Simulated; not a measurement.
# Bi4Ce2Au2, PBE +U: a self-consistent calculation at fixed positions

Program: an electronic-structure code (development build), plane waves with its own PAW datasets. The cell is strained, with displaced atoms. It was generated, and needn't be a real material.

## Input

Lengths are in Å, energies in eV and positions fractional. Keys for the starting density, mixing and convergence are left out.

```yaml
crystal:
  lattice:
    - [4.535183, 0.014221, -0.031055]
    - [0.014221, 4.460928, -0.045296]
    - [-0.066682, -0.097261, 9.640694]
  atoms:
    - { symbol: Bi, position: [0.244029, 0.223819, 0.81358] }
    - { symbol: Bi, position: [0.674002, 0.696242, 0.177034] }
    - { symbol: Ce, position: [0.773322, 0.704905, 0.773333], spin: 1.0 }
    - { symbol: Ce, position: [0.268118, 0.234223, 0.191536], spin: 1.0 }
    - { symbol: Bi, position: [0.782683, 0.263079, 0.475151] }
    - { symbol: Bi, position: [0.260736, 0.747355, 0.444971] }
    - { symbol: Au, position: [0.797196, 0.237155, 0.985009] }
    - { symbol: Au, position: [0.342132, 0.841001, 0.991833] }
kpoints:
  mp_grid: { grid: [4, 4, 2], shift: [0.0, 0.5, 0.5] }
magnetization:
  spin_polarized: true
scf:
  occupations: { method: fermi_dirac }
hamiltonian:
  pseudopotentials: { kind: paw }
  xc: pbe
  hubbard:
    projectors: all-electron-ortho-atomic
    sites: [{ species: Ce, l: f, u_eff: 5.21 }]
basis:
  ecutwfc: 420
```

## Result

- Free energy: -89033.9450 eV per cell, -11129.2431 eV per atom (its zero depends on the PAW datasets)
- Energy extrapolated to zero smearing: -89033.9039 eV per cell
- Valence electrons: 122
- k-points at the start of the run: 16
- Spin: collinear
- Total spin moment of the cell: about 2.0 μB

Electrons near each atom are the smooth valence density's integral over a sphere (radii in Å: Bi 1.40, Ce 1.40, Au 1.40). The spheres may overlap, only waves up to 11 Å⁻¹ are summed, and the values aren't ionic charges. The spin moments are the program's own, from other spheres that don't overlap.

| Atom | Electrons | Spin moment, μB |
|---|---|---|
| Bi 1 | 13.22 | 0.00 |
| Bi 2 | 13.28 | 0.00 |
| Ce 3 | 9.41 | 0.98 |
| Ce 4 | 9.64 | 0.95 |
| Bi 5 | 12.89 | -0.01 |
| Bi 6 | 12.92 | 0.00 |
| Au 7 | 18.18 | 0.00 |
| Au 8 | 18.43 | 0.00 |

Long-wave Fourier components of the smooth valence density, as its integral over the cell times exp(-iG·r), in electrons:

| h k l | d, Å | Re | Im |
|---|---|---|---|
| 0 0 1 | 9.639 | 26.1 | -3.35 |
| 0 0 2 | 4.819 | 21.9 | 11.3 |
| 1 0 0 | 4.535 | -6.75 | 0.29 |
| 0 1 0 | 4.460 | 5.09 | -3.15 |
| 1 0 -1 | 4.125 | -9.19 | -6.32 |
| 1 0 1 | 4.082 | -5.17 | 6.27 |
| 0 1 -1 | 4.079 | 1.20 | -5.67 |
| 0 1 1 | 4.017 | 16.8 | -0.10 |
| 1 0 -2 | 3.325 | -9.09 | -1.18 |
| 0 1 -2 | 3.307 | 2.80 | -6.36 |
| 1 0 2 | 3.280 | 8.82 | 7.23 |
| 0 1 2 | 3.241 | 14.6 | -0.19 |
| 0 0 3 | 3.213 | -10.7 | -9.46 |
| 1 1 0 | 3.190 | 9.57 | -25.1 |

This state isn't known to be the ground state. An open f shell has many self-consistent states, and a run often ends in a higher one.
